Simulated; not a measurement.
# Dy3Mn3SiGa2, r2SCAN: a self-consistent calculation at fixed positions

Program: an electronic-structure code (development build), plane waves with its own PAW datasets. The cell is a known structure type with other elements put in, then strained and with its atoms displaced. It was generated, and needn't be a real material.

## Input

Lengths are in Å, energies in eV and positions fractional. Keys for the starting density, mixing and convergence are left out.

```yaml
crystal:
  lattice:
    - [7.087468, -0.03226, -0.049257]
    - [-3.571672, 6.09327, 0.022778]
    - [-0.030118, -0.001307, 4.183702]
  atoms:
    - { symbol: Dy, position: [0.545181, 0.997788, 0.501934] }
    - { symbol: Dy, position: [0.433585, 0.46165, 0.52327] }
    - { symbol: Dy, position: [0.950958, 0.553653, 0.487463] }
    - { symbol: Mn, position: [0.209233, 0.957904, 0.967007] }
    - { symbol: Mn, position: [0.753204, 0.759196, 0.971104] }
    - { symbol: Mn, position: [0.003051, 0.240972, 0.992608] }
    - { symbol: Si, position: [0.052163, 0.983744, 0.499838] }
    - { symbol: Ga, position: [0.324887, 0.631536, 0.989989] }
    - { symbol: Ga, position: [0.674211, 0.367355, 0.055343] }
kpoints:
  mp_grid: { grid: [3, 3, 4], shift: [0.0, 0.5, 0.0] }
magnetization:
  spin_polarized: false
scf:
  occupations: { method: gaussian, width: 0.0819 }
  lower_state_search: standard
hamiltonian:
  pseudopotentials: { kind: paw }
  xc: r2scan
basis:
  ecutwfc: 500
```

## Result

- Free energy: -51767.6448 eV per cell, -5751.9605 eV per atom (its zero depends on the PAW datasets)
- Energy extrapolated to zero smearing: -51767.5770 eV per cell
- Valence electrons: 135
- k-points at the start of the run: 19
- Spin: not polarised

Electrons near each atom are the smooth valence density's integral over a sphere (radii in Å: Dy 1.40, Mn 1.40, Si 1.40, Ga 1.40). The spheres may overlap, only waves up to 11 Å⁻¹ are summed, and the values aren't ionic charges.

| Atom | Electrons |
|---|---|
| Dy 1 | 17.80 |
| Dy 2 | 17.96 |
| Dy 3 | 17.97 |
| Mn 4 | 14.43 |
| Mn 5 | 14.31 |
| Mn 6 | 14.14 |
| Si 7 | 3.35 |
| Ga 8 | 12.32 |
| Ga 9 | 12.33 |

Long-wave Fourier components of the smooth valence density, as its integral over the cell times exp(-iG·r), in electrons:

| h k l | d, Å | Re | Im |
|---|---|---|---|
| 1 -1 0 | 6.147 | -4.41 | -3.15 |
| 1 0 0 | 6.098 | -6.65 | 2.29 |
| 0 1 0 | 6.077 | -14.3 | 5.66 |
| 0 0 1 | 4.183 | 9.23 | 3.61 |
| 2 -1 0 | 3.543 | 2.65 | -8.17 |
| 1 -2 0 | 3.531 | -13.1 | -4.94 |
| 1 1 0 | 3.503 | -1.03 | -7.97 |
| 1 -1 -1 | 3.478 | 17.7 | -2.07 |
| 1 0 -1 | 3.470 | 11.8 | -1.74 |
| 0 1 -1 | 3.447 | 14.3 | -2.04 |
| 0 1 1 | 3.445 | 5.70 | 4.98 |
| 1 -1 1 | 3.439 | 11.5 | 9.41 |
| 1 0 1 | 3.430 | 21.6 | -2.98 |
| 2 -2 0 | 3.073 | 2.41 | 11.2 |

This state isn't known to be the ground state.
